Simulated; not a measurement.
# PtCoF6, BLYP with spin-orbit coupling: a self-consistent calculation at fixed positions

Program: an electronic-structure code (development build), plane waves with its own PAW datasets. The cell is strained, with displaced atoms. It was generated, and needn't be a real material.

## Input

Lengths are in Å, energies in eV and positions fractional. Keys for the starting density, mixing and convergence are left out.

```yaml
crystal:
  lattice:
    - [4.716607, 0.005162, -0.010538]
    - [-2.353833, 4.541853, -0.05034]
    - [-0.012682, -3.088736, 4.693323]
  atoms:
    - { symbol: Pt, position: [0.022039, 0.006737, 0.023979] }
    - { symbol: Co, position: [0.513853, 0.990266, 0.491721], spin: 3, spin_axis: [-0.00226, -0.54974, 0.83533] }
    - { symbol: F, position: [0.191661, 0.842923, 0.747538] }
    - { symbol: F, position: [0.934656, 0.178063, 0.746171] }
    - { symbol: F, position: [0.606218, 0.506956, 0.73134] }
    - { symbol: F, position: [0.807704, 0.164142, 0.259558] }
    - { symbol: F, position: [0.086378, 0.840613, 0.225703] }
    - { symbol: F, position: [0.347587, 0.472612, 0.193482] }
kpoints:
  mp_grid: { grid: [5, 5, 4], shift: [0.0, 0.5, 0.0] }
magnetization:
  noncollinear: true
  spin_orbit: true
scf:
  occupations: { method: methfessel_paxton, width: 0.1164 }
hamiltonian:
  pseudopotentials: { kind: paw_fr }
  xc: blyp
basis:
  ecutwfc: 420
```

## Result

- Free energy: -22576.8707 eV per cell, -2822.1088 eV per atom (its zero depends on the PAW datasets)
- Energy extrapolated to zero smearing: -22576.8707 eV per cell
- Valence electrons: 77
- k-points at the start of the run: 100
- Spin: spinor wavefunctions
- Total spin moment of the cell: about (1.7, 1.4, 2.0) μB

Electrons near each atom are the smooth valence density's integral over a sphere (radii in Å: Pt 1.40, Co 1.39, F 0.96). The spheres may overlap, only waves up to 11 Å⁻¹ are summed, and the values aren't ionic charges. The spin moments are the program's own, under a smooth weight round each atom that overlaps its neighbours', so an atom can show some of a neighbour's spin and they needn't add up to the total.

| Atom | Electrons | Spin moment (x, y, z), μB |
|---|---|---|
| Pt 1 | 18.39 | 0.03, 0.01, 0.01 |
| Co 2 | 16.23 | 1.43, 1.24, 1.71 |
| F 3 | 6.87 | 0.04, 0.03, 0.04 |
| F 4 | 6.66 | 0.11, 0.09, 0.13 |
| F 5 | 6.68 | 0.06, 0.05, 0.07 |
| F 6 | 6.87 | 0.06, 0.05, 0.06 |
| F 7 | 6.80 | 0.06, 0.05, 0.07 |
| F 8 | 6.81 | 0.07, 0.06, 0.08 |

Long-wave Fourier components of the smooth valence density, as the integral over the cell of the density times exp(-iG·r), in electrons:

| h k l | d, Å | Re | Im |
|---|---|---|---|
| 0 0 1 | 4.655 | 1.12 | -2.27 |
| 0 1 -1 | 4.353 | -0.92 | 2.91 |
| 1 -1 0 | 3.998 | 1.50 | 1.40 |
| 1 0 0 | 3.996 | 5.84 | -2.44 |
| 0 1 0 | 3.765 | 26.2 | -0.98 |
| 1 0 -1 | 3.617 | 27.6 | -3.62 |
| 1 -1 1 | 3.600 | 31.2 | -2.46 |
| 0 1 -2 | 2.802 | 18.8 | -0.72 |
| 1 -1 -1 | 2.670 | 17.6 | -2.28 |
| 1 0 1 | 2.662 | 18.4 | -6.45 |
| 1 1 -1 | 2.551 | 6.23 | 0.05 |
| 1 -2 1 | 2.546 | 7.82 | -6.04 |
| 2 -1 0 | 2.358 | 5.08 | -4.50 |
| 0 1 1 | 2.353 | -4.43 | -2.84 |

This state isn't known to be the ground state.
